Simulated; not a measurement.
# Pt, PBE: a self-consistent calculation at fixed positions

Program: an electronic-structure code (development build), plane waves with its own PAW datasets. The system is an isolated atom, molecule or cluster in a periodic box.

## Input

Lengths are in Å, energies in eV and positions fractional. Keys for the starting density, mixing and convergence are left out.

```yaml
crystal:
  lattice:
    - [8.802416, 0.0, 0.0]
    - [0.0, 6.272127, 0.0]
    - [0.0, 0.0, 5.481754]
  atoms:
    - { symbol: Pt, position: [0.513931, 0.854101, 0.62019] }
kpoints:
  mp_grid: { grid: [1, 1, 1], shift: [0.0, 0.0, 0.0] }
magnetization:
  spin_polarized: false
scf:
  occupations: { method: fermi_dirac }
  lower_state_search: "off"
hamiltonian:
  pseudopotentials: { kind: paw }
  xc: pbe
basis:
  ecutwfc: 420
```

## Result

- Free energy: -12517.6032 eV per cell, -12517.6032 eV per atom (its zero depends on the PAW datasets)
- Energy extrapolated to zero smearing: -12517.3860 eV per cell
- Valence electrons: 18
- k-points at the start of the run: 1
- Spin: not polarised

Electrons near each atom are the smooth valence density's integral over a sphere (radii in Å: Pt 1.40). The spheres may overlap, only waves up to 11 Å⁻¹ are summed, and the values aren't ionic charges.

| Atom | Electrons |
|---|---|
| Pt 1 | 16.44 |

Long-wave Fourier components of the smooth valence density, as its integral over the cell times exp(-iG·r), in electrons:

| h k l | d, Å | Re | Im |
|---|---|---|---|
| 1 0 0 | 8.802 | -16.8 | 1.47 |
| 0 1 0 | 6.272 | 9.62 | 12.6 |
| 0 0 1 | 5.482 | -11.1 | 10.4 |
| 1 1 0 | 5.108 | -10.1 | -11.0 |
| 1 -1 0 | 5.108 | -7.99 | 12.6 |
| 1 0 1 | 4.653 | 9.53 | -10.7 |
| 1 0 -1 | 4.653 | 11.2 | 8.87 |
| 2 0 0 | 4.401 | 13.8 | -2.45 |
| 0 1 1 | 4.128 | -13.4 | -2.18 |
| 0 1 -1 | 4.128 | 1.37 | -13.5 |
| 1 1 1 | 3.737 | 12.8 | 0.95 |
| 1 1 -1 | 3.737 | -0.17 | 12.8 |
| 1 -1 1 | 3.737 | -2.40 | -12.6 |
| 1 -1 -1 | 3.737 | 12.4 | -3.16 |

This state isn't known to be the ground state.
